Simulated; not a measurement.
# In2Br6, HSE06: a self-consistent calculation at fixed positions

Program: an electronic-structure code (development build), plane waves with its own PAW datasets. The cell is strained, with displaced atoms. It was generated, and needn't be a real material.

## Input

Lengths are in Å, energies in eV and positions fractional. Keys for the starting density, mixing and convergence are left out.

```yaml
crystal:
  lattice:
    - [6.709976, -0.016678, -0.059745]
    - [3.369594, -5.739782, -0.077888]
    - [2.23556, -0.057156, -6.356817]
  atoms:
    - { symbol: In, position: [0.183843, 0.637496, 0.981113] }
    - { symbol: In, position: [0.826457, 0.325233, 0.998694] }
    - { symbol: Br, position: [0.223704, 0.987375, 0.786066] }
    - { symbol: Br, position: [0.763516, 0.008493, 0.253869] }
    - { symbol: Br, position: [0.911053, 0.647509, 0.796357] }
    - { symbol: Br, position: [0.438408, 0.627073, 0.24369] }
    - { symbol: Br, position: [0.08897, 0.338765, 0.225244] }
    - { symbol: Br, position: [0.570446, 0.337348, 0.754157] }
kpoints:
  mp_grid: { grid: [2, 2, 2], shift: [0, 0, 0] }
magnetization:
  spin_polarized: false
scf:
  occupations: { method: fermi_dirac }
hamiltonian:
  pseudopotentials: { kind: paw }
  xc: hse06
basis:
  ecutwfc: 420
```

## Result

The hybrid ran on the mesh above. Its free energy and density were then corrected to a 3×3×3 mesh, by adding the change that a PBE run showed between the two meshes.

- Free energy: -27920.1549 eV per cell, -3490.0194 eV per atom (its zero depends on the PAW datasets)
- Valence electrons: 68
- k-points at the start of the run: 8
- Spin: not polarised

Electrons near each atom are the smooth valence density's integral over a sphere (radii in Å: In 1.40, Br 1.40). The spheres may overlap, only waves up to 11 Å⁻¹ are summed, and the values aren't ionic charges.

| Atom | Electrons |
|---|---|
| In 1 | 11.48 |
| In 2 | 11.46 |
| Br 3 | 6.16 |
| Br 4 | 6.11 |
| Br 5 | 6.21 |
| Br 6 | 6.13 |
| Br 7 | 6.15 |
| Br 8 | 6.15 |

Long-wave Fourier components of the smooth valence density, as the integral over the cell of the density times exp(-iG·r), in electrons:

| h k l | d, Å | Re | Im |
|---|---|---|---|
| 0 0 1 | 6.336 | 26.1 | 0.90 |
| 0 1 0 | 5.731 | -13.7 | -2.28 |
| 1 0 0 | 5.530 | 9.71 | 0.05 |
| 1 1 0 | 5.526 | 12.3 | 1.42 |
| 1 1 1 | 4.988 | 8.76 | 0.39 |
| 1 0 1 | 4.935 | 12.1 | -0.23 |
| 0 1 1 | 4.285 | -12.3 | -1.08 |
| 0 1 -1 | 4.216 | -9.18 | -0.38 |
| 1 0 -1 | 3.672 | 7.39 | -1.62 |
| 1 1 -1 | 3.648 | 7.58 | -0.67 |
| 2 1 1 | 3.309 | 17.3 | 1.85 |
| 1 -1 0 | 3.269 | -14.0 | 2.15 |
| 1 2 0 | 3.267 | -13.7 | -3.20 |
| 1 1 2 | 3.203 | 4.64 | 0.37 |

This state isn't known to be the ground state.
